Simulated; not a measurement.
# O6Sn6Cl18, r2SCAN: a self-consistent calculation at fixed positions

Program: an electronic-structure code (development build), plane waves with its own PAW datasets. The cell is a slab in vacuum. It was generated, and needn't be a real material.

## Input

Lengths are in Å, energies in eV and positions fractional. Keys for the starting density, mixing and convergence are left out.

```yaml
crystal:
  lattice:
    - [7.890452, 0.0, 0.0]
    - [-1.099585, -3.628024, 0.0]
    - [0.0, 0.0, 31.218942]
  atoms:
    - { symbol: O, position: [0.804626, 0.921521, 0.191345] }
    - { symbol: O, position: [0.293224, 0.145546, 0.452927] }
    - { symbol: O, position: [0.764533, 0.445418, 0.702771] }
    - { symbol: O, position: [0.803701, 0.390327, 0.149685] }
    - { symbol: O, position: [0.308199, 0.647866, 0.411662] }
    - { symbol: O, position: [0.76645, 0.918446, 0.666468] }
    - { symbol: Sn, position: [0.800156, 0.409351, 0.222212] }
    - { symbol: Sn, position: [0.266086, 0.627811, 0.477754] }
    - { symbol: Sn, position: [0.729344, 0.915146, 0.732296] }
    - { symbol: Sn, position: [0.836182, 0.904101, 0.122372] }
    - { symbol: Sn, position: [0.300293, 0.159761, 0.382536] }
    - { symbol: Sn, position: [0.783223, 0.415019, 0.637846] }
    - { symbol: Cl, position: [0.097711, 0.579351, 0.236428] }
    - { symbol: Cl, position: [0.579644, 0.809556, 0.483724] }
    - { symbol: Cl, position: [0.020103, 0.03419, 0.748165] }
    - { symbol: Cl, position: [0.514356, 0.743576, 0.111036] }
    - { symbol: Cl, position: [0.013232, 0.021097, 0.362164] }
    - { symbol: Cl, position: [0.4638, 0.250081, 0.621182] }
    - { symbol: Cl, position: [0.26557, 0.608741, 0.019794] }
    - { symbol: Cl, position: [0.740863, 0.882482, 0.286865] }
    - { symbol: Cl, position: [0.216266, 0.106853, 0.539202] }
    - { symbol: Cl, position: [0.852868, 0.436687, 0.056533] }
    - { symbol: Cl, position: [0.335905, 0.673014, 0.318938] }
    - { symbol: Cl, position: [0.823704, 0.942388, 0.567394] }
    - { symbol: Cl, position: [0.490257, 0.255788, 0.211377] }
    - { symbol: Cl, position: [0.961248, 0.528482, 0.466688] }
    - { symbol: Cl, position: [0.438805, 0.778311, 0.722155] }
    - { symbol: Cl, position: [0.147854, 0.077333, 0.133099] }
    - { symbol: Cl, position: [0.611055, 0.327955, 0.386872] }
    - { symbol: Cl, position: [0.105008, 0.597368, 0.648727] }
kpoints:
  mp_grid: { grid: [3, 5, 1], shift: [0.0, 0.0, 0.0] }
magnetization:
  spin_polarized: false
scf:
  occupations: { method: fermi_dirac, width: 0.1163 }
  lower_state_search: "off"
hamiltonian:
  pseudopotentials: { kind: paw }
  xc: r2scan
basis:
  ecutwfc: 500
```

## Result

- Free energy: -59151.9767 eV per cell, -1971.7326 eV per atom (its zero depends on the PAW datasets)
- Energy extrapolated to zero smearing: -59151.2492 eV per cell
- Valence electrons: 246
- k-points at the start of the run: 8
- Spin: not polarised

Electrons near each atom are the smooth valence density's integral over a sphere (radii in Å: O 0.95, Sn 1.40, Cl 1.28). The spheres may overlap, only waves up to 11 Å⁻¹ are summed, and the values aren't ionic charges.

| Atom | Electrons |
|---|---|
| O 1 | 5.68 |
| O 2 | 5.73 |
| O 3 | 5.75 |
| O 4 | 5.67 |
| O 5 | 5.74 |
| O 6 | 5.75 |
| Sn 7 | 12.27 |
| Sn 8 | 12.45 |
| Sn 9 | 12.55 |
| Sn 10 | 12.25 |
| Sn 11 | 12.39 |
| Sn 12 | 12.28 |
| Cl 13 | 6.19 |
| Cl 14 | 6.12 |
| Cl 15 | 6.22 |
| Cl 16 | 6.07 |
| Cl 17 | 6.21 |
| Cl 18 | 6.10 |
| Cl 19 | 5.85 |
| Cl 20 | 6.09 |
| Cl 21 | 6.10 |
| Cl 22 | 6.07 |
| Cl 23 | 6.10 |
| Cl 24 | 6.04 |
| Cl 25 | 6.14 |
| Cl 26 | 6.17 |
| Cl 27 | 6.24 |
| Cl 28 | 6.14 |
| Cl 29 | 6.15 |
| Cl 30 | 6.12 |

Long-wave Fourier components of the smooth valence density, as its integral over the cell times exp(-iG·r), in electrons:

| h k l | d, Å | Re | Im |
|---|---|---|---|
| 0 0 1 | 31.219 | -58.0 | -37.6 |
| 0 0 2 | 15.610 | -22.4 | -49.2 |
| 0 0 3 | 10.406 | 2.74 | -41.9 |
| 0 0 4 | 7.805 | -4.37 | 44.0 |
| 1 0 0 | 7.551 | 8.87 | 24.2 |
| 1 0 1 | 7.340 | -2.19 | 22.8 |
| 1 0 -1 | 7.340 | 24.5 | 27.1 |
| 1 0 2 | 6.798 | 50.7 | -66.7 |
| 1 0 -2 | 6.798 | -63.0 | -31.8 |
| 0 0 5 | 6.244 | -5.83 | -5.29 |
| 1 0 3 | 6.112 | -21.4 | 9.37 |
| 1 0 -3 | 6.112 | 7.43 | -1.64 |
| 1 0 4 | 5.427 | -11.3 | -8.39 |
| 1 0 -4 | 5.427 | 11.7 | -1.62 |

This state isn't known to be the ground state.
